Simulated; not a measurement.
# Rb4Y2Au2, PBE: a self-consistent calculation at fixed positions

Program: an electronic-structure code (development build), plane waves with its own PAW datasets. The cell is a known structure type with other elements put in, at an estimated volume. It was generated, and needn't be a real material.

## Input

Lengths are in Å, energies in eV and positions fractional. Keys for the starting density, mixing and convergence are left out.

```yaml
crystal:
  lattice:
    - [4.90147, 0.0, 0.0]
    - [0.0, 4.90147, 0.0]
    - [0.0, 0.0, 10.534503]
  atoms:
    - { symbol: Rb, position: [0.25, 0.25, 0.818] }
    - { symbol: Rb, position: [0.75, 0.75, 0.182] }
    - { symbol: "Y", position: [0.75, 0.75, 0.7622] }
    - { symbol: "Y", position: [0.25, 0.25, 0.2378] }
    - { symbol: Rb, position: [0.75, 0.25, 0.5] }
    - { symbol: Rb, position: [0.25, 0.75, 0.5] }
    - { symbol: Au, position: [0.75, 0.25, 0.0] }
    - { symbol: Au, position: [0.25, 0.75, 0.0] }
kpoints:
  mp_grid: { grid: [4, 4, 2], shift: [0.0, 0.0, 0.0] }
magnetization:
  spin_polarized: false
scf:
  occupations: { method: gaussian, width: 0.2559 }
  lower_state_search: "off"
hamiltonian:
  pseudopotentials: { kind: paw }
  xc: pbe
basis:
  ecutwfc: 420
```

## Result

- Free energy: -47059.8753 eV per cell, -5882.4844 eV per atom (its zero depends on the PAW datasets)
- Energy extrapolated to zero smearing: -47059.7222 eV per cell
- Valence electrons: 96
- k-points at the start of the run: 12
- Spin: not polarised

Electrons near each atom are the smooth valence density's integral over a sphere (radii in Å: Rb 1.40, Y 1.40, Au 1.40). The spheres may overlap, only waves up to 11 Å⁻¹ are summed, and the values aren't ionic charges.

| Atom | Electrons |
|---|---|
| Rb 1 | 7.58 |
| Rb 2 | 7.58 |
| Y 3 | 8.76 |
| Y 4 | 8.76 |
| Rb 5 | 7.54 |
| Rb 6 | 7.54 |
| Au 7 | 17.77 |
| Au 8 | 17.77 |

Long-wave Fourier components of the smooth valence density, as its integral over the cell times exp(-iG·r), in electrons:

| h k l | d, Å | Re | Im |
|---|---|---|---|
| 0 0 1 | 10.534 | 28.4 | 0.00 |
| 0 0 2 | 5.267 | 20.7 | 0.00 |
| 0 1 1 | 4.444 | -3.72 | 0.00 |
| 0 1 -1 | 4.444 | 3.72 | 0.00 |
| 1 0 1 | 4.444 | -3.72 | 0.00 |
| 1 0 -1 | 4.444 | 3.72 | 0.00 |
| 0 1 2 | 3.588 | 5.85 | 0.00 |
| 0 1 -2 | 3.588 | -5.85 | 0.00 |
| 1 0 2 | 3.588 | 5.85 | 0.00 |
| 1 0 -2 | 3.588 | -5.85 | 0.00 |
| 0 0 3 | 3.511 | 4.56 | 0.00 |
| 1 1 0 | 3.466 | 14.4 | 0.00 |
| 1 -1 0 | 3.466 | -14.4 | 0.00 |
| 1 1 1 | 3.292 | 11.4 | 0.00 |

This state isn't known to be the ground state.
